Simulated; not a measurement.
# K4Ag2Sb2, PBE: a self-consistent calculation at fixed positions

Program: an electronic-structure code (development build), plane waves with its own PAW datasets. The cell is strained, with displaced atoms. It was generated, and needn't be a real material.

## Input

Lengths are in Å, energies in eV and positions fractional. Keys for the starting density, mixing and convergence are left out.

```yaml
crystal:
  lattice:
    - [5.367247, 4.236111, -0.050868]
    - [5.378849, -4.250722, -0.024812]
    - [0.045524, 0.019739, -6.189256]
  atoms:
    - { symbol: K, position: [0.709287, 0.913549, 0.728911] }
    - { symbol: K, position: [0.30365, 0.015265, 0.288772] }
    - { symbol: K, position: [0.02381, 0.591919, 0.266818] }
    - { symbol: K, position: [0.999649, 0.306032, 0.721271] }
    - { symbol: Ag, position: [0.517862, 0.511848, 0.971026] }
    - { symbol: Ag, position: [0.513004, 0.50027, 0.487743] }
    - { symbol: Sb, position: [0.275474, 0.740494, 0.723946] }
    - { symbol: Sb, position: [0.808751, 0.1912, 0.244987] }
kpoints:
  mp_grid: { grid: [3, 3, 3], shift: [0.5, 0.5, 0.0] }
magnetization:
  spin_polarized: false
scf:
  occupations: { method: fermi_dirac }
  lower_state_search: "off"
hamiltonian:
  pseudopotentials: { kind: paw }
  xc: pbe
basis:
  ecutwfc: 420
```

## Result

- Free energy: -34303.5611 eV per cell, -4287.9451 eV per atom (its zero depends on the PAW datasets)
- Energy extrapolated to zero smearing: -34303.5606 eV per cell
- Valence electrons: 104
- k-points at the start of the run: 14
- Spin: not polarised

Electrons near each atom are the smooth valence density's integral over a sphere (radii in Å: K 1.40, Ag 1.40, Sb 1.40). The spheres may overlap, only waves up to 11 Å⁻¹ are summed, and the values aren't ionic charges.

| Atom | Electrons |
|---|---|
| K 1 | 7.83 |
| K 2 | 7.85 |
| K 3 | 7.84 |
| K 4 | 7.84 |
| Ag 5 | 18.04 |
| Ag 6 | 18.09 |
| Sb 7 | 13.28 |
| Sb 8 | 13.09 |

Long-wave Fourier components of the smooth valence density, as the integral over the cell of the density times exp(-iG·r), in electrons:

| h k l | d, Å | Re | Im |
|---|---|---|---|
| 0 1 0 | 6.669 | -25.5 | 2.37 |
| 1 0 0 | 6.651 | -21.1 | 1.74 |
| 0 0 1 | 6.189 | -6.90 | 1.63 |
| 1 1 0 | 5.373 | 42.1 | -9.20 |
| 1 0 1 | 4.562 | 8.35 | -3.79 |
| 0 1 1 | 4.545 | -17.9 | -4.77 |
| 0 1 -1 | 4.527 | 16.2 | 3.36 |
| 1 0 -1 | 4.500 | -9.14 | 10.7 |
| 1 -1 0 | 4.243 | 3.18 | 11.7 |
| 1 1 1 | 4.086 | 1.77 | 2.09 |
| 1 1 -1 | 4.028 | -1.30 | -1.88 |
| 1 -1 1 | 3.510 | -11.5 | 5.70 |
| 1 -1 -1 | 3.490 | 16.0 | -4.98 |
| 0 2 0 | 3.334 | 16.2 | -7.35 |

This state isn't known to be the ground state.
